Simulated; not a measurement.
# Sb2O2Br2, r2SCAN0: a self-consistent calculation at fixed positions

Program: an electronic-structure code (development build), plane waves with its own PAW datasets. The cell is a known structure type with other elements put in, then strained and with its atoms displaced. It was generated, and needn't be a real material.

## Input

Lengths are in Å, energies in eV and positions fractional. Keys for the starting density, mixing and convergence are left out.

```yaml
crystal:
  lattice:
    - [3.931207, -0.011885, 0.005303]
    - [-0.011885, 3.90141, 0.016621]
    - [0.009736, 0.030514, 7.248101]
  atoms:
    - { symbol: Sb, position: [0.256949, 0.226292, 0.1543] }
    - { symbol: Sb, position: [0.765965, 0.734029, 0.831697] }
    - { symbol: O, position: [0.752583, 0.228465, 0.987582] }
    - { symbol: O, position: [0.276476, 0.765537, 0.009695] }
    - { symbol: Br, position: [0.24391, 0.226478, 0.655435] }
    - { symbol: Br, position: [0.732069, 0.741445, 0.359739] }
kpoints:
  mp_grid: { grid: [3, 3, 2], shift: [0, 0, 0] }
magnetization:
  spin_polarized: false
scf:
  occupations: { method: fermi_dirac, width: 0.0238 }
hamiltonian:
  pseudopotentials: { kind: paw }
  xc: r2scan0
basis:
  ecutwfc: 500
```

## Result

The hybrid ran on the mesh above. Its free energy and density were then corrected to a 5×5×3 mesh, by adding the change that an r2SCAN run showed between the two meshes.

- Free energy: -19719.1759 eV per cell, -3286.5293 eV per atom (its zero depends on the PAW datasets)
- Valence electrons: 56
- k-points at the start of the run: 10
- Spin: not polarised

Electrons near each atom are the smooth valence density's integral over a sphere (radii in Å: Sb 1.40, O 0.95, Br 1.40). The spheres may overlap, only waves up to 11 Å⁻¹ are summed, and the values aren't ionic charges.

| Atom | Electrons |
|---|---|
| Sb 1 | 12.81 |
| Sb 2 | 12.74 |
| O 3 | 5.71 |
| O 4 | 5.73 |
| Br 5 | 6.16 |
| Br 6 | 6.14 |

Long-wave Fourier components of the smooth valence density, as its integral over the cell times exp(-iG·r), in electrons:

| h k l | d, Å | Re | Im |
|---|---|---|---|
| 0 0 1 | 7.248 | 18.1 | 1.02 |
| 1 0 0 | 3.931 | -0.48 | 0.01 |
| 0 1 0 | 3.901 | 2.06 | 0.13 |
| 0 0 2 | 3.624 | -1.30 | -0.36 |
| 1 0 1 | 3.459 | -11.6 | 0.72 |
| 1 0 -1 | 3.452 | 10.9 | -2.63 |
| 0 1 1 | 3.447 | -8.56 | -2.34 |
| 0 1 -1 | 3.423 | 11.1 | 0.43 |
| 1 -1 0 | 2.778 | 12.5 | -2.35 |
| 1 1 0 | 2.761 | -12.7 | -2.32 |
| 1 0 2 | 2.668 | -20.4 | -0.02 |
| 0 1 2 | 2.666 | -16.2 | -2.92 |
| 1 0 -2 | 2.661 | 18.5 | -1.52 |
| 0 1 -2 | 2.644 | 17.8 | 1.31 |

This state isn't known to be the ground state.
